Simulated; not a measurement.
# Ta4Se8V, r2SCAN: a self-consistent calculation at fixed positions

Program: an electronic-structure code (development build), plane waves with its own PAW datasets. The cell is a known structure type with other elements put in, at an estimated volume. It was generated, and needn't be a real material.

## Input

Lengths are in Å, energies in eV and positions fractional. Keys for the starting density, mixing and convergence are left out.

```yaml
crystal:
  lattice:
    - [0.0, 5.241439, 5.241439]
    - [5.241439, 0.0, 5.241439]
    - [5.241439, 5.241439, 0.0]
  atoms:
    - { symbol: Ta, position: [0.3969, 0.3969, 0.3969] }
    - { symbol: Ta, position: [0.8093, 0.3969, 0.3969] }
    - { symbol: Ta, position: [0.3969, 0.3969, 0.8093] }
    - { symbol: Ta, position: [0.3969, 0.8093, 0.3969] }
    - { symbol: Se, position: [0.6357, 0.6357, 0.6357] }
    - { symbol: Se, position: [0.0929, 0.6357, 0.6357] }
    - { symbol: Se, position: [0.6357, 0.6357, 0.0929] }
    - { symbol: Se, position: [0.6357, 0.0929, 0.6357] }
    - { symbol: Se, position: [0.1344, 0.1344, 0.1344] }
    - { symbol: Se, position: [0.5968, 0.1344, 0.1344] }
    - { symbol: Se, position: [0.1344, 0.1344, 0.5968] }
    - { symbol: Se, position: [0.1344, 0.5968, 0.1344] }
    - { symbol: V, position: [0.0, 0.0, 0.0] }
kpoints:
  mp_grid: { grid: [3, 3, 3], shift: [0.0, 0.0, 0.0] }
magnetization:
  spin_polarized: false
scf:
  occupations: { method: fermi_dirac, width: 0.0829 }
  lower_state_search: "off"
hamiltonian:
  pseudopotentials: { kind: paw }
  xc: r2scan
basis:
  ecutwfc: 500
```

## Result

- Free energy: -86529.2065 eV per cell, -6656.0928 eV per atom (its zero depends on the PAW datasets)
- Energy extrapolated to zero smearing: -86529.0130 eV per cell
- Valence electrons: 193
- k-points at the start of the run: 4
- Spin: not polarised

Electrons near each atom are the smooth valence density's integral over a sphere (radii in Å: Ta 1.40, Se 1.40, V 1.40). The spheres may overlap, only waves up to 11 Å⁻¹ are summed, and the values aren't ionic charges.

| Atom | Electrons |
|---|---|
| Ta 1 | 11.18 |
| Ta 2 | 11.18 |
| Ta 3 | 11.18 |
| Ta 4 | 11.18 |
| Se 5 | 15.24 |
| Se 6 | 15.24 |
| Se 7 | 15.24 |
| Se 8 | 15.24 |
| Se 9 | 15.20 |
| Se 10 | 15.20 |
| Se 11 | 15.20 |
| Se 12 | 15.20 |
| V 13 | 12.07 |

Long-wave Fourier components of the smooth valence density, as its integral over the cell times exp(-iG·r), in electrons:

| h k l | d, Å | Re | Im |
|---|---|---|---|
| 0 0 1 | 6.052 | -9.98 | -8.83 |
| 0 1 0 | 6.052 | -9.98 | -8.83 |
| 1 0 0 | 6.052 | -9.98 | -8.83 |
| 1 1 1 | 6.052 | -9.98 | 8.83 |
| 0 1 1 | 5.241 | 8.00 | 0.00 |
| 1 0 1 | 5.241 | 8.00 | 0.00 |
| 1 1 0 | 5.241 | 8.00 | 0.00 |
| 1 2 1 | 3.706 | 13.4 | 0.00 |
| 2 1 1 | 3.706 | 13.4 | 0.00 |
| 0 1 -1 | 3.706 | 13.4 | 0.00 |
| 1 0 -1 | 3.706 | 13.4 | 0.00 |
| 1 1 2 | 3.706 | 13.4 | 0.00 |
| 1 -1 0 | 3.706 | 13.4 | 0.00 |
| 1 1 -1 | 3.161 | 14.8 | 9.69 |

This state isn't known to be the ground state.
